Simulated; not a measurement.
# Sr4Zn4As6, r2SCAN: a self-consistent calculation at fixed positions

Program: an electronic-structure code (development build), plane waves with its own PAW datasets. The cell is strained, with displaced atoms. It was generated, and needn't be a real material.

## Input

Lengths are in Å, energies in eV and positions fractional. Keys for the starting density, mixing and convergence are left out.

```yaml
crystal:
  lattice:
    - [0.094567, 4.341461, -0.061912]
    - [8.099457, -1.991434, -0.066469]
    - [-0.875427, 2.287449, -9.737871]
  atoms:
    - { symbol: Sr, position: [0.290531, 0.824866, 0.347002] }
    - { symbol: Sr, position: [0.782694, 0.117953, 0.646297] }
    - { symbol: Sr, position: [0.400572, 0.768469, 0.977836] }
    - { symbol: Sr, position: [0.590624, 0.246039, 0.04664] }
    - { symbol: Zn, position: [0.048913, 0.759751, 0.679356] }
    - { symbol: Zn, position: [0.027332, 0.250086, 0.313643] }
    - { symbol: Zn, position: [0.444652, 0.429468, 0.654892] }
    - { symbol: Zn, position: [0.507665, 0.5004, 0.336224] }
    - { symbol: As, position: [0.132826, 0.021381, 0.900668] }
    - { symbol: As, position: [0.010695, 0.995636, 0.114161] }
    - { symbol: As, position: [0.207691, 0.49178, 0.198621] }
    - { symbol: As, position: [0.901024, 0.480721, 0.793464] }
    - { symbol: As, position: [0.376344, 0.249948, 0.495239] }
    - { symbol: As, position: [0.563357, 0.755576, 0.506818] }
kpoints:
  mp_grid: { grid: [4, 3, 2], shift: [0.0, 0.0, 0.0] }
magnetization:
  spin_polarized: false
scf:
  occupations: { method: methfessel_paxton, width: 0.2327 }
  lower_state_search: "off"
hamiltonian:
  pseudopotentials: { kind: paw }
  xc: r2scan
basis:
  ecutwfc: 500
```

## Result

- Free energy: -56717.5871 eV per cell, -4051.2562 eV per atom (its zero depends on the PAW datasets)
- Energy extrapolated to zero smearing: -56717.5918 eV per cell
- Valence electrons: 178
- k-points at the start of the run: 14
- Spin: not polarised

Electrons near each atom are the smooth valence density's integral over a sphere (radii in Å: Sr 1.40, Zn 1.40, As 1.40). The spheres may overlap, only waves up to 11 Å⁻¹ are summed, and the values aren't ionic charges.

| Atom | Electrons |
|---|---|
| Sr 1 | 8.26 |
| Sr 2 | 8.09 |
| Sr 3 | 8.07 |
| Sr 4 | 8.11 |
| Zn 5 | 11.08 |
| Zn 6 | 11.24 |
| Zn 7 | 11.55 |
| Zn 8 | 11.57 |
| As 9 | 14.49 |
| As 10 | 14.54 |
| As 11 | 14.51 |
| As 12 | 14.13 |
| As 13 | 14.49 |
| As 14 | 14.34 |

Long-wave Fourier components of the smooth valence density, as its integral over the cell times exp(-iG·r), in electrons:

| h k l | d, Å | Re | Im |
|---|---|---|---|
| 0 0 1 | 9.714 | -12.6 | -2.76 |
| 0 1 0 | 8.113 | -8.81 | -6.97 |
| 0 1 -1 | 6.500 | 27.0 | -2.73 |
| 0 1 1 | 5.986 | 11.0 | 2.02 |
| 0 0 2 | 4.857 | -3.72 | -5.08 |
| 0 1 -2 | 4.330 | 32.5 | 5.58 |
| 1 0 1 | 4.146 | 13.6 | 3.53 |
| 1 0 0 | 4.137 | 2.63 | -25.8 |
| 1 -1 1 | 4.092 | 18.0 | -20.9 |
| 0 2 0 | 4.056 | 4.28 | 11.1 |
| 0 1 2 | 4.022 | 31.6 | 1.19 |
| 1 -1 0 | 4.013 | 22.1 | 1.99 |
| 0 2 -1 | 3.860 | 36.0 | -4.30 |
| 0 2 1 | 3.637 | 38.6 | -4.54 |

This state isn't known to be the ground state.
